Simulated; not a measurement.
# Ba2Ti2O6, r2SCAN: a self-consistent calculation at fixed positions

Program: an electronic-structure code (development build), plane waves with its own PAW datasets. The cell matches entry 9016638 of the Crystallography Open Database, at 0.970 times its volume per atom.

## Input

Lengths are in Å, energies in eV and positions fractional. Keys for the starting density, mixing and convergence are left out.

```yaml
crystal:
  lattice:
    - [-3.94700607, 2.8088045, 2.81622852]
    - [0.0, -2.8088045, 2.81622852]
    - [-3.94700607, -2.8088045, -2.81622852]
  atoms:
    - { symbol: Ba, position: [0.0, 0.0, 0.0] }
    - { symbol: Ba, position: [0.5, 0.0, 0.5] }
    - { symbol: Ti, position: [0.00845, 0.5169, 0.49155] }
    - { symbol: Ti, position: [0.50845, 0.5169, 0.99155] }
    - { symbol: O, position: [0.2005, 0.401, 0.7995] }
    - { symbol: O, position: [0.7005, 0.401, 0.2995] }
    - { symbol: O, position: [0.0023, 0.9926, 0.4977] }
    - { symbol: O, position: [0.5023, 0.9926, 0.9977] }
    - { symbol: O, position: [0.2463, 0.5046, 0.2537] }
    - { symbol: O, position: [0.7463, 0.5046, 0.7537] }
kpoints:
  mp_grid: { grid: [3, 5, 3], shift: [0.0, 0.5, 0.0] }
magnetization:
  spin_polarized: false
scf:
  occupations: { method: fermi_dirac, width: 0.0276 }
hamiltonian:
  pseudopotentials: { kind: paw }
  xc: r2scan
basis:
  ecutwfc: 500
```

## Result

- Free energy: -20365.3663 eV per cell, -2036.5366 eV per atom (its zero depends on the PAW datasets)
- Energy extrapolated to zero smearing: -20365.3663 eV per cell
- Valence electrons: 80
- k-points at the start of the run: 16
- Spin: not polarised

Electrons near each atom are the smooth valence density's integral over a sphere (radii in Å: Ba 1.40, Ti 1.40, O 0.95). The spheres may overlap, only waves up to 11 Å⁻¹ are summed, and the values aren't ionic charges.

| Atom | Electrons |
|---|---|
| Ba 1 | 7.55 |
| Ba 2 | 7.55 |
| Ti 3 | 11.67 |
| Ti 4 | 11.67 |
| O 5 | 5.75 |
| O 6 | 5.75 |
| O 7 | 5.76 |
| O 8 | 5.76 |
| O 9 | 5.76 |
| O 10 | 5.76 |

Long-wave Fourier components of the smooth valence density, as its integral over the cell times exp(-iG·r), in electrons:

| h k l | d, Å | Re | Im |
|---|---|---|---|
| 0 1 0 | 3.978 | -14.9 | -3.42 |
| 1 0 -1 | 3.978 | -14.9 | -3.42 |
| 1 0 1 | 3.947 | -17.0 | 0.00 |
| 1 1 -1 | 2.816 | 4.73 | 5.09 |
| 1 -1 -1 | 2.809 | 10.9 | 0.00 |
| 0 0 2 | 2.802 | 12.4 | 7.19 |
| 1 1 1 | 2.802 | 12.4 | -7.19 |
| 1 -1 1 | 2.802 | 12.4 | 7.19 |
| 2 0 0 | 2.802 | 12.4 | -7.19 |
| 0 1 -2 | 2.292 | 9.38 | 9.64 |
| 2 1 0 | 2.292 | 9.38 | 9.64 |
| 0 1 2 | 2.288 | 13.9 | 0.00 |
| 2 -1 0 | 2.288 | 13.9 | 0.00 |
| 0 2 0 | 1.989 | 25.1 | 4.07 |

This state isn't known to be the ground state.
